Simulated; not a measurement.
# Sn10Li4Si, BLYP: a self-consistent calculation at fixed positions

Program: an electronic-structure code (development build), plane waves with its own PAW datasets. The cell is a crystal's, with a point defect. It was generated, and needn't be a real material.

## Input

Lengths are in Å, energies in eV and positions fractional. Keys for the starting density, mixing and convergence are left out.

```yaml
crystal:
  lattice:
    - [10.665739, -0.131034, 0.064218]
    - [-0.131034, 10.679487, 0.018872]
    - [0.019533, 0.00574, 3.215863]
  atoms:
    - { symbol: Sn, position: [0.29151, 0.424728, 0.034326] }
    - { symbol: Sn, position: [0.563851, 0.29037, 0.912693] }
    - { symbol: Sn, position: [0.695697, 0.56641, 0.976528] }
    - { symbol: Sn, position: [0.43906, 0.712459, 0.065131] }
    - { symbol: Sn, position: [0.816397, 0.075715, 0.023823] }
    - { symbol: Sn, position: [0.067384, 0.195158, 0.040841] }
    - { symbol: Sn, position: [0.214386, 0.934911, 0.976522] }
    - { symbol: Sn, position: [0.918357, 0.786014, 0.006401] }
    - { symbol: Li, position: [0.178255, 0.670201, 0.494937] }
    - { symbol: Li, position: [0.335974, 0.170378, 0.395515] }
    - { symbol: Li, position: [0.822412, 0.323287, 0.509] }
    - { symbol: Li, position: [0.679837, 0.829452, 0.555129] }
    - { symbol: Sn, position: [0.003513, 0.488174, 0.958167] }
    - { symbol: Sn, position: [0.510849, 0.019509, 0.016428] }
    - { symbol: Si, position: [0.997205, 0.012358, 0.630856] }
kpoints:
  mp_grid: { grid: [2, 2, 6], shift: [0.5, 0.0, 0.5] }
magnetization:
  spin_polarized: false
scf:
  occupations: { method: gaussian, width: 0.0202 }
  lower_state_search: "off"
hamiltonian:
  pseudopotentials: { kind: paw }
  xc: blyp
basis:
  ecutwfc: 420
```

## Result

- Free energy: -61863.5590 eV per cell, -4124.2373 eV per atom (its zero depends on the PAW datasets)
- Energy extrapolated to zero smearing: -61863.5582 eV per cell
- Valence electrons: 156
- k-points at the start of the run: 12
- Spin: not polarised

Electrons near each atom are the smooth valence density's integral over a sphere (radii in Å: Sn 1.40, Li 1.40, Si 1.40). The spheres may overlap, only waves up to 11 Å⁻¹ are summed, and the values aren't ionic charges.

| Atom | Electrons |
|---|---|
| Sn 1 | 12.17 |
| Sn 2 | 12.21 |
| Sn 3 | 12.16 |
| Sn 4 | 12.16 |
| Sn 5 | 12.43 |
| Sn 6 | 12.40 |
| Sn 7 | 12.24 |
| Sn 8 | 12.23 |
| Li 9 | 2.46 |
| Li 10 | 2.58 |
| Li 11 | 2.53 |
| Li 12 | 2.51 |
| Sn 13 | 12.21 |
| Sn 14 | 12.24 |
| Si 15 | 3.57 |

Long-wave Fourier components of the smooth valence density, as its integral over the cell times exp(-iG·r), in electrons:

| h k l | d, Å | Re | Im |
|---|---|---|---|
| 0 1 0 | 10.677 | 4.69 | -3.91 |
| 1 0 0 | 10.663 | 3.04 | 0.97 |
| 1 -1 0 | 7.639 | 3.31 | 0.95 |
| 1 1 0 | 7.454 | 0.21 | -1.39 |
| 0 2 0 | 5.338 | 9.30 | -3.68 |
| 2 0 0 | 5.331 | 12.8 | 1.27 |
| 1 -2 0 | 4.821 | -12.2 | -2.07 |
| 2 -1 0 | 4.817 | 17.7 | 6.45 |
| 1 2 0 | 4.727 | 20.8 | -1.72 |
| 2 1 0 | 4.724 | -11.7 | -0.19 |
| 2 -2 0 | 3.820 | -16.7 | 1.89 |
| 2 2 0 | 3.727 | -19.1 | -8.98 |
| 0 3 0 | 3.559 | -0.05 | -9.20 |
| 3 0 0 | 3.554 | -2.40 | 7.50 |

This state isn't known to be the ground state.
